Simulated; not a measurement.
# SnSe4Na3, PBE: a self-consistent calculation at fixed positions

Program: an electronic-structure code (development build), plane waves with its own PAW datasets. The cell is a known structure type with other elements put in, then strained and with its atoms displaced. It was generated, and needn't be a real material.

## Input

Lengths are in Å, energies in eV and positions fractional. Keys for the starting density, mixing and convergence are left out.

```yaml
crystal:
  lattice:
    - [-3.685301, 3.734176, 3.935662]
    - [3.629346, -3.581813, 3.727344]
    - [3.680577, 3.577089, -3.783299]
  atoms:
    - { symbol: Sn, position: [0.025023, 0.017707, 0.996655] }
    - { symbol: Se, position: [0.397458, 0.421406, 0.415047] }
    - { symbol: Se, position: [0.637737, 0.997889, 0.026419] }
    - { symbol: Se, position: [0.999896, 0.976652, 0.613063] }
    - { symbol: Se, position: [0.026137, 0.620358, 0.980845] }
    - { symbol: Na, position: [0.034435, 0.490872, 0.493314] }
    - { symbol: Na, position: [0.513737, 0.005365, 0.55973] }
    - { symbol: Na, position: [0.468316, 0.498575, 0.034738] }
kpoints:
  mp_grid: { grid: [4, 4, 4], shift: [0.5, 0.0, 0.5] }
magnetization:
  spin_polarized: false
scf:
  occupations: { method: fermi_dirac, width: 0.058 }
  lower_state_search: "off"
hamiltonian:
  pseudopotentials: { kind: paw }
  xc: pbe
basis:
  ecutwfc: 420
```

## Result

- Free energy: -32364.8503 eV per cell, -4045.6063 eV per atom (its zero depends on the PAW datasets)
- Energy extrapolated to zero smearing: -32364.8119 eV per cell
- Valence electrons: 105
- k-points at the start of the run: 32
- Spin: not polarised

Electrons near each atom are the smooth valence density's integral over a sphere (radii in Å: Sn 1.40, Se 1.40, Na 1.40). The spheres may overlap, only waves up to 11 Å⁻¹ are summed, and the values aren't ionic charges.

| Atom | Electrons |
|---|---|
| Sn 1 | 12.49 |
| Se 2 | 14.98 |
| Se 3 | 14.97 |
| Se 4 | 15.12 |
| Se 5 | 14.99 |
| Na 6 | 8.29 |
| Na 7 | 8.22 |
| Na 8 | 8.24 |

Long-wave Fourier components of the smooth valence density, as its integral over the cell times exp(-iG·r), in electrons:

| h k l | d, Å | Re | Im |
|---|---|---|---|
| 1 0 0 | 5.397 | 10.9 | -4.40 |
| 1 0 -1 | 5.327 | 9.89 | -3.46 |
| 0 1 0 | 5.248 | 8.64 | 3.15 |
| 0 1 -1 | 5.182 | 13.6 | -3.65 |
| 1 -1 0 | 5.170 | 10.6 | 6.54 |
| 0 0 1 | 5.165 | 8.72 | 2.44 |
| 1 1 -1 | 3.829 | -4.51 | 2.81 |
| 1 -1 -1 | 3.655 | -12.4 | 2.73 |
| 1 -1 1 | 3.653 | -2.92 | -0.97 |
| 2 0 -1 | 3.136 | -5.71 | -28.3 |
| 1 1 0 | 3.103 | 2.91 | 30.2 |
| 2 -1 0 | 3.054 | -6.16 | -27.0 |
| 1 1 -2 | 3.049 | -1.71 | 26.6 |
| 2 -1 -1 | 3.042 | -7.51 | -28.1 |

This state isn't known to be the ground state.
